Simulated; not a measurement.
# Fe2P2, PBE +U: a self-consistent calculation at fixed positions

Program: an electronic-structure code (development build), plane waves with its own PAW datasets. The cell is a known structure type with other elements put in, at an estimated volume. It was generated, and needn't be a real material.

## Input

Lengths are in Å, energies in eV and positions fractional. Keys for the starting density, mixing and convergence are left out.

```yaml
crystal:
  lattice:
    - [4.94491673, 2.47245836, 2.47245836]
    - [2.47245836, 4.94491673, 2.47245836]
    - [2.47245836, 2.47245836, 4.94491673]
  symmetry: { detect: false, time_reversal: true }
  atoms:
    - { symbol: Fe, position: [0.0, 0.0, 0.0], spin: 5.0 }
    - { symbol: Fe, position: [0.5, 0.5, 0.5], spin: 5.0 }
    - { symbol: P, position: [0.25, 0.25, 0.25] }
    - { symbol: P, position: [0.75, 0.75, 0.75] }
kpoints:
  mp_grid: { grid: [6, 6, 6], shift: [0.5, 0.5, 0.5] }
magnetization:
  spin_polarized: true
scf:
  occupations: { method: fermi_dirac, width: 0.0221 }
hamiltonian:
  pseudopotentials: { kind: paw }
  xc: pbe
  hubbard:
    projectors: all-electron-ortho-atomic
    sites: [{ species: Fe, l: d, u_eff: 6.96 }]
basis:
  ecutwfc: 420
```

## Result

- Free energy: -10465.9415 eV per cell, -2616.4854 eV per atom (its zero depends on the PAW datasets)
- Energy extrapolated to zero smearing: -10465.9403 eV per cell
- Valence electrons: 42
- k-points at the start of the run: 108
- Spin: collinear
- Total spin moment of the cell: about 6.2 μB

Electrons near each atom are the smooth valence density's integral over a sphere (radii in Å: Fe 1.40, P 1.39). The spheres may overlap, only waves up to 11 Å⁻¹ are summed, and the values aren't ionic charges. The spin moments are the program's own, from other spheres that don't overlap.

| Atom | Electrons | Spin moment, μB |
|---|---|---|
| Fe 1 | 15.43 | 3.32 |
| Fe 2 | 15.43 | 3.32 |
| P 3 | 4.72 | -0.26 |
| P 4 | 4.72 | -0.26 |

Long-wave Fourier components of the smooth valence density, as its integral over the cell times exp(-iG·r), in electrons:

| h k l | d, Å | Re | Im |
|---|---|---|---|
| 0 1 0 | 2.982 | 0.07 | 0.00 |
| 0 0 1 | 2.982 | -0.06 | 0.00 |
| 0 1 1 | 2.855 | 18.8 | 0.00 |
| 1 0 1 | 2.855 | 18.8 | 0.00 |
| 1 1 0 | 2.855 | 18.8 | 0.00 |
| 2 2 2 | 2.855 | 18.8 | 0.00 |
| 1 2 1 | 2.473 | 22.1 | 0.00 |
| 1 1 2 | 2.473 | 22.1 | 0.00 |
| 2 1 1 | 2.473 | 21.9 | 0.00 |
| 2 1 2 | 2.269 | -0.03 | 0.00 |
| 2 3 2 | 1.903 | 0.20 | 0.00 |
| 2 2 3 | 1.903 | -0.24 | 0.00 |
| 3 3 3 | 1.903 | -0.03 | 0.00 |
| 1 -1 0 | 1.748 | 14.7 | 0.00 |

This state isn't known to be the ground state.
